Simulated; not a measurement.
# Y2P2O8, a composed functional: a self-consistent calculation at fixed positions

Program: an electronic-structure code (development build), plane waves with its own PAW datasets. The cell matches entry 9001654 of the Crystallography Open Database, at 1.038 times its volume per atom.

## Input

Lengths are in Å, energies in eV and positions fractional. Keys for the starting density, mixing and convergence are left out.

```yaml
crystal:
  lattice:
    - [-3.490749, 3.490749, 3.051741]
    - [3.490749, -3.490749, 3.051741]
    - [3.490749, 3.490749, -3.051741]
  atoms:
    - { symbol: "Y", position: [0.875, 0.125, 0.75] }
    - { symbol: "Y", position: [0.125, 0.875, 0.25] }
    - { symbol: P, position: [0.625, 0.375, 0.25] }
    - { symbol: P, position: [0.375, 0.625, 0.75] }
    - { symbol: O, position: [0.2911, 0.2158, 0.0753] }
    - { symbol: O, position: [0.2158, 0.6405, 0.9247] }
    - { symbol: O, position: [0.6405, 0.2158, 0.4247] }
    - { symbol: O, position: [0.2158, 0.2911, 0.5753] }
    - { symbol: O, position: [0.7089, 0.7842, 0.9247] }
    - { symbol: O, position: [0.7842, 0.7089, 0.4247] }
    - { symbol: O, position: [0.3595, 0.7842, 0.5753] }
    - { symbol: O, position: [0.7842, 0.3595, 0.0753] }
kpoints:
  mp_grid: { grid: [4, 4, 4], shift: [0.0, 0.0, 0.0] }
magnetization:
  spin_polarized: false
scf:
  occupations: { method: fermi_dirac, width: 0.0815 }
  lower_state_search: "off"
hamiltonian:
  pseudopotentials: { kind: paw }
  xc: { exchange: { slater: 0.83, rpw86: 0.17 }, correlation: pbe }
basis:
  ecutwfc: 420
```

## Result

- Free energy: -13338.8298 eV per cell, -1111.5692 eV per atom (its zero depends on the PAW datasets)
- Energy extrapolated to zero smearing: -13338.8298 eV per cell
- Valence electrons: 80
- k-points at the start of the run: 13
- Spin: not polarised

Electrons near each atom are the smooth valence density's integral over a sphere (radii in Å: Y 1.40, P 1.39, O 0.95). The spheres may overlap, only waves up to 11 Å⁻¹ are summed, and the values aren't ionic charges.

| Atom | Electrons |
|---|---|
| Y 1 | 8.87 |
| Y 2 | 8.87 |
| P 3 | 9.37 |
| P 4 | 9.37 |
| O 5 | 5.84 |
| O 6 | 5.84 |
| O 7 | 5.84 |
| O 8 | 5.84 |
| O 9 | 5.84 |
| O 10 | 5.84 |
| O 11 | 5.84 |
| O 12 | 5.84 |

Long-wave Fourier components of the smooth valence density, as its integral over the cell times exp(-iG·r), in electrons:

| h k l | d, Å | Re | Im |
|---|---|---|---|
| 0 1 0 | 4.595 | 1.51 | 0.00 |
| 0 1 -1 | 4.595 | -1.51 | 0.00 |
| 1 0 0 | 4.595 | 1.51 | 0.00 |
| 1 0 -1 | 4.595 | 1.51 | 0.00 |
| 1 -1 -1 | 3.491 | 24.2 | 0.00 |
| 1 -1 1 | 3.491 | -24.2 | 0.00 |
| 0 1 1 | 2.780 | -4.65 | 0.00 |
| 0 1 -2 | 2.780 | 4.65 | 0.00 |
| 1 0 1 | 2.780 | 4.65 | 0.00 |
| 1 0 -2 | 2.780 | 4.65 | 0.00 |
| 1 -2 0 | 2.780 | 4.65 | 0.00 |
| 1 -2 1 | 2.780 | 4.65 | 0.00 |
| 2 -1 0 | 2.780 | 4.65 | 0.00 |
| 2 -1 -1 | 2.780 | -4.65 | 0.00 |

This state isn't known to be the ground state.
